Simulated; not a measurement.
# HSnGaCa, r2SCAN: a self-consistent calculation at fixed positions

Program: an electronic-structure code (development build), plane waves with its own PAW datasets. The cell is strained, with displaced atoms. It was generated, and needn't be a real material.

## Input

Lengths are in Å, energies in eV and positions fractional. Keys for the starting density, mixing and convergence are left out.

```yaml
crystal:
  lattice:
    - [2.158055, 3.804494, 0.07241]
    - [-2.180922, 3.817696, 0.00706]
    - [0.074033, 0.051979, 5.045858]
  atoms:
    - { symbol: H, position: [0.68949, 0.662135, 0.93012] }
    - { symbol: Sn, position: [0.314336, 0.37062, 0.451413] }
    - { symbol: Ga, position: [0.660977, 0.675139, 0.615119] }
    - { symbol: Ca, position: [0.052002, 0.967832, 0.023007] }
kpoints:
  mp_grid: { grid: [5, 5, 4], shift: [0.5, 0.5, 0.5] }
magnetization:
  spin_polarized: false
scf:
  occupations: { method: fermi_dirac }
  lower_state_search: "off"
hamiltonian:
  pseudopotentials: { kind: paw }
  xc: r2scan
basis:
  ecutwfc: 500
```

## Result

- Free energy: -11668.1901 eV per cell, -2917.0475 eV per atom (its zero depends on the PAW datasets)
- Energy extrapolated to zero smearing: -11668.1898 eV per cell
- Valence electrons: 38
- k-points at the start of the run: 50
- Spin: not polarised

Electrons near each atom are the smooth valence density's integral over a sphere (radii in Å: H 0.66, Sn 1.40, Ga 1.40, Ca 1.40). The spheres may overlap, only waves up to 11 Å⁻¹ are summed, and the values aren't ionic charges.

| Atom | Electrons |
|---|---|
| H 1 | 0.70 |
| Sn 2 | 12.44 |
| Ga 3 | 12.31 |
| Ca 4 | 8.33 |

Long-wave Fourier components of the smooth valence density, as its integral over the cell times exp(-iG·r), in electrons:

| h k l | d, Å | Re | Im |
|---|---|---|---|
| 0 0 1 | 5.043 | -10.8 | 3.27 |
| 1 1 0 | 3.810 | -3.14 | -1.18 |
| 0 1 0 | 3.780 | -5.37 | 3.98 |
| 1 0 0 | 3.759 | -3.41 | -1.75 |
| 1 1 1 | 3.071 | 19.6 | -5.70 |
| 1 0 1 | 3.068 | 3.79 | -2.88 |
| 0 1 -1 | 3.048 | 21.0 | 3.23 |
| 1 1 -1 | 3.010 | 4.07 | 0.59 |
| 0 1 1 | 3.002 | 6.20 | -0.71 |
| 1 0 -1 | 2.963 | 19.3 | 3.22 |
| 0 0 2 | 2.522 | 11.6 | -5.12 |
| 1 2 0 | 2.198 | 17.5 | -2.26 |
| 2 1 0 | 2.186 | 17.4 | -1.74 |
| 1 -1 0 | 2.169 | 16.7 | 0.53 |

This state isn't known to be the ground state.
